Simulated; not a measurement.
# O2Si4N4CCe3In, r2SCAN +U: a self-consistent calculation at fixed positions

Program: an electronic-structure code (development build), plane waves with its own PAW datasets. The cell is a stack of two films. It was generated, and needn't be a real material.

## Input

Lengths are in Å, energies in eV and positions fractional. Keys for the starting density, mixing and convergence are left out.

```yaml
crystal:
  lattice:
    - [4.941608, 0.022099, -0.024521]
    - [-0.022914, -5.223032, -0.019339]
    - [-0.049435, 0.037601, 9.944979]
  atoms:
    - { symbol: O, position: [0.349584, 0.341627, 0.320027] }
    - { symbol: O, position: [0.854391, 0.581097, 0.124331] }
    - { symbol: Si, position: [0.320298, 0.640418, 0.375355] }
    - { symbol: Si, position: [0.803145, 0.301957, 0.0807] }
    - { symbol: Si, position: [0.310408, 0.114594, 0.225107] }
    - { symbol: Si, position: [0.796932, 0.795731, 0.238608] }
    - { symbol: "N", position: [0.956936, 0.712865, 0.384705] }
    - { symbol: "N", position: [0.452912, 0.217861, 0.078104] }
    - { symbol: "N", position: [0.974237, 0.094502, 0.184088] }
    - { symbol: "N", position: [0.466915, 0.851453, 0.269676] }
    - { symbol: C, position: [0.087683, 0.40532, 0.866767] }
    - { symbol: Ce, position: [0.09198, 0.914094, 0.863011] }
    - { symbol: Ce, position: [0.58759, 0.403571, 0.868571] }
    - { symbol: Ce, position: [0.09372, 0.416975, 0.610941] }
    - { symbol: In, position: [0.597135, 0.915914, 0.612209] }
kpoints:
  mp_grid: { grid: [4, 4, 2], shift: [0.0, 0.0, 0.0] }
magnetization:
  spin_polarized: false
scf:
  occupations: { method: gaussian, width: 0.1262 }
hamiltonian:
  pseudopotentials: { kind: paw }
  xc: r2scan
  hubbard:
    projectors: all-electron-ortho-atomic
    sites: [{ species: Ce, l: f, u: 7.7, j: 0.57 }]
basis:
  ecutwfc: 500
```

## Result

- Free energy: -30864.7684 eV per cell, -2057.6512 eV per atom (its zero depends on the PAW datasets)
- Energy extrapolated to zero smearing: -30864.7179 eV per cell
- Valence electrons: 101
- k-points at the start of the run: 20
- Spin: not polarised

Electrons near each atom are the smooth valence density's integral over a sphere (radii in Å: O 0.95, Si 1.40, N 1.02, C 1.06, Ce 1.40, In 1.40). The spheres may overlap, only waves up to 11 Å⁻¹ are summed, and the values aren't ionic charges.

| Atom | Electrons |
|---|---|
| O 1 | 6.06 |
| O 2 | 6.07 |
| Si 3 | 5.18 |
| Si 4 | 6.06 |
| Si 5 | 6.97 |
| Si 6 | 5.96 |
| N 7 | 5.04 |
| N 8 | 5.14 |
| N 9 | 5.30 |
| N 10 | 5.50 |
| C 11 | 3.65 |
| Ce 12 | 9.22 |
| Ce 13 | 9.48 |
| Ce 14 | 9.21 |
| In 15 | 11.38 |

Eigenvalues of the Hubbard occupation matrices (for one spin):

- Ce 12 4f: 0.00 0.00 0.01 0.01 0.01 0.01 0.36
- Ce 13 4f: 0.01 0.01 0.01 0.02 0.03 0.04 0.18
- Ce 14 4f: 0.00 0.00 0.00 0.01 0.01 0.01 0.39

Long-wave Fourier components of the smooth valence density, as its integral over the cell times exp(-iG·r), in electrons:

| h k l | d, Å | Re | Im |
|---|---|---|---|
| 0 0 1 | 9.944 | 4.34 | -1.44 |
| 0 1 0 | 5.223 | -2.06 | -1.84 |
| 0 0 2 | 4.972 | -10.2 | -2.14 |
| 1 0 0 | 4.941 | 0.71 | -0.71 |
| 0 1 -1 | 4.638 | -3.52 | -9.83 |
| 0 1 1 | 4.609 | -0.82 | -11.6 |
| 1 0 -1 | 4.443 | 4.21 | 2.58 |
| 1 0 1 | 4.408 | 2.44 | 4.98 |
| 0 1 -2 | 3.615 | -1.30 | 5.16 |
| 1 -1 0 | 3.606 | 1.79 | -2.51 |
| 0 1 2 | 3.588 | -6.93 | -8.57 |
| 1 1 0 | 3.574 | -13.7 | 5.22 |
| 1 0 -2 | 3.522 | -10.3 | 1.87 |
| 1 0 2 | 3.487 | 11.6 | 5.44 |

A later search on this cell and these settings reached a state 1.5 meV per atom lower, so the state above isn't the ground state.
